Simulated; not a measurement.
# Cs2O4H6, LDA: a self-consistent calculation at fixed positions

Program: an electronic-structure code (development build), plane waves with its own PAW datasets. The cell is strained, with displaced atoms. It was generated, and needn't be a real material.

## Input

Lengths are in Å, energies in eV and positions fractional. Keys for the starting density, mixing and convergence are left out.

```yaml
crystal:
  lattice:
    - [-0.029163, 4.507441, 0.013135]
    - [4.403761, -0.029163, 0.091062]
    - [2.026567, 2.215955, -7.780809]
  atoms:
    - { symbol: Cs, position: [0.865685, 0.128461, 0.745259] }
    - { symbol: Cs, position: [0.131569, 0.872173, 0.249937] }
    - { symbol: O, position: [0.712035, 0.456351, 0.085466] }
    - { symbol: O, position: [0.451713, 0.710886, 0.590493] }
    - { symbol: O, position: [0.311524, 0.548048, 0.906361] }
    - { symbol: O, position: [0.542046, 0.302597, 0.413346] }
    - { symbol: H, position: [0.616901, 0.375837, 0.252625] }
    - { symbol: H, position: [0.370627, 0.622116, 0.754848] }
    - { symbol: H, position: [0.502436, 0.494722, 0.998522] }
    - { symbol: H, position: [0.511176, 0.005819, 0.496488] }
    - { symbol: H, position: [0.005453, 0.50065, 0.995126] }
    - { symbol: H, position: [0.509571, 0.495025, 0.497547] }
kpoints:
  mp_grid: { grid: [4, 4, 3], shift: [0.0, 0.5, 0.0] }
magnetization:
  spin_polarized: false
scf:
  occupations: { method: fermi_dirac }
  lower_state_search: "off"
hamiltonian:
  pseudopotentials: { kind: paw }
  xc: lda
basis:
  ecutwfc: 420
```

## Result

- Free energy: -13328.5037 eV per cell, -1110.7086 eV per atom (its zero depends on the PAW datasets)
- Energy extrapolated to zero smearing: -13328.5037 eV per cell
- Valence electrons: 48
- k-points at the start of the run: 24
- Spin: not polarised

Electrons near each atom are the smooth valence density's integral over a sphere (radii in Å: Cs 1.40, O 0.95, H 0.66). The spheres may overlap, only waves up to 11 Å⁻¹ are summed, and the values aren't ionic charges.

| Atom | Electrons |
|---|---|
| Cs 1 | 6.67 |
| Cs 2 | 6.67 |
| O 3 | 5.68 |
| O 4 | 5.69 |
| O 5 | 5.73 |
| O 6 | 5.74 |
| H 7 | 0.69 |
| H 8 | 0.77 |
| H 9 | 0.66 |
| H 10 | 0.62 |
| H 11 | 0.60 |
| H 12 | 0.72 |

Long-wave Fourier components of the smooth valence density, as its integral over the cell times exp(-iG·r), in electrons:

| h k l | d, Å | Re | Im |
|---|---|---|---|
| 0 0 1 | 7.828 | -0.26 | 0.41 |
| 1 0 0 | 4.338 | -9.06 | 0.14 |
| 1 0 1 | 4.324 | 7.63 | -0.27 |
| 0 1 0 | 4.283 | -8.58 | 0.23 |
| 0 1 1 | 4.192 | -8.27 | 0.11 |
| 0 0 2 | 3.914 | 1.30 | -0.04 |
| 0 1 -1 | 3.435 | -4.96 | 0.16 |
| 1 0 -1 | 3.422 | 4.85 | 0.79 |
| 1 0 2 | 3.401 | -4.61 | -0.29 |
| 0 1 2 | 3.298 | -4.70 | -0.95 |
| 1 -1 0 | 3.170 | -0.18 | -0.04 |
| 1 1 1 | 3.128 | -0.07 | -0.03 |
| 1 -1 1 | 2.964 | -16.2 | -0.23 |
| 1 1 0 | 2.939 | 16.6 | -0.43 |

This state isn't known to be the ground state.
